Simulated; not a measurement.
# Li6NCd3, r2SCAN: a self-consistent calculation at fixed positions

Program: an electronic-structure code (development build), plane waves with its own PAW datasets. The cell is disordered. It was generated, and needn't be a real material.

## Input

Lengths are in Å, energies in eV and positions fractional. Keys for the starting density, mixing and convergence are left out.

```yaml
crystal:
  lattice:
    - [5.079912, -0.040052, -0.130778]
    - [-1.137993, 5.223151, -0.445721]
    - [-0.088989, 0.356765, 6.144102]
  atoms:
    - { symbol: Li, position: [0.869273, 0.230667, 0.841831] }
    - { symbol: Li, position: [0.440868, 0.87407, 0.42881] }
    - { symbol: Li, position: [0.680533, 0.856742, 0.077854] }
    - { symbol: Li, position: [0.800129, 0.767257, 0.683592] }
    - { symbol: Li, position: [0.553093, 0.356271, 0.469445] }
    - { symbol: Li, position: [0.291761, 0.907638, 0.817556] }
    - { symbol: "N", position: [0.796697, 0.510995, 0.197126] }
    - { symbol: Cd, position: [0.076211, 0.462278, 0.494524] }
    - { symbol: Cd, position: [0.170596, 0.130445, 0.177749] }
    - { symbol: Cd, position: [0.399091, 0.446673, 0.862806] }
kpoints:
  mp_grid: { grid: [4, 4, 3], shift: [0.0, 0.0, 0.0] }
magnetization:
  spin_polarized: false
scf:
  occupations: { method: tetrahedron }
  lower_state_search: "off"
hamiltonian:
  pseudopotentials: { kind: paw }
  xc: r2scan
basis:
  ecutwfc: 500
```

## Result

- Free energy: -26417.0106 eV per cell, -2641.7011 eV per atom (its zero depends on the PAW datasets)
- Valence electrons: 83
- k-points at the start of the run: 26
- Spin: not polarised

Electrons near each atom are the smooth valence density's integral over a sphere (radii in Å: Li 1.40, N 1.02, Cd 1.40). The spheres may overlap, only waves up to 11 Å⁻¹ are summed, and the values aren't ionic charges.

| Atom | Electrons |
|---|---|
| Li 1 | 2.80 |
| Li 2 | 2.66 |
| Li 3 | 2.80 |
| Li 4 | 2.73 |
| Li 5 | 3.01 |
| Li 6 | 2.78 |
| N 7 | 4.43 |
| Cd 8 | 18.91 |
| Cd 9 | 18.85 |
| Cd 10 | 18.85 |

Long-wave Fourier components of the smooth valence density, as its integral over the cell times exp(-iG·r), in electrons:

| h k l | d, Å | Re | Im |
|---|---|---|---|
| 0 0 1 | 6.147 | 2.03 | -3.46 |
| 0 1 0 | 5.233 | -21.6 | -19.1 |
| 1 0 0 | 4.955 | 7.15 | -24.9 |
| 1 -1 0 | 4.070 | 16.5 | 7.42 |
| 0 1 -1 | 4.051 | 17.4 | 11.2 |
| 1 0 -1 | 3.949 | -12.7 | 12.4 |
| 0 1 1 | 3.921 | 4.54 | -19.6 |
| 1 0 1 | 3.772 | -17.2 | -17.3 |
| 1 -1 -1 | 3.413 | 34.4 | -4.96 |
| 1 -1 1 | 3.374 | 16.7 | -7.81 |
| 1 1 0 | 3.259 | -12.1 | -4.29 |
| 0 0 2 | 3.073 | 1.07 | 3.80 |
| 1 1 -1 | 2.943 | 35.7 | -15.4 |
| 1 1 1 | 2.820 | -6.02 | 8.38 |

This state isn't known to be the ground state.
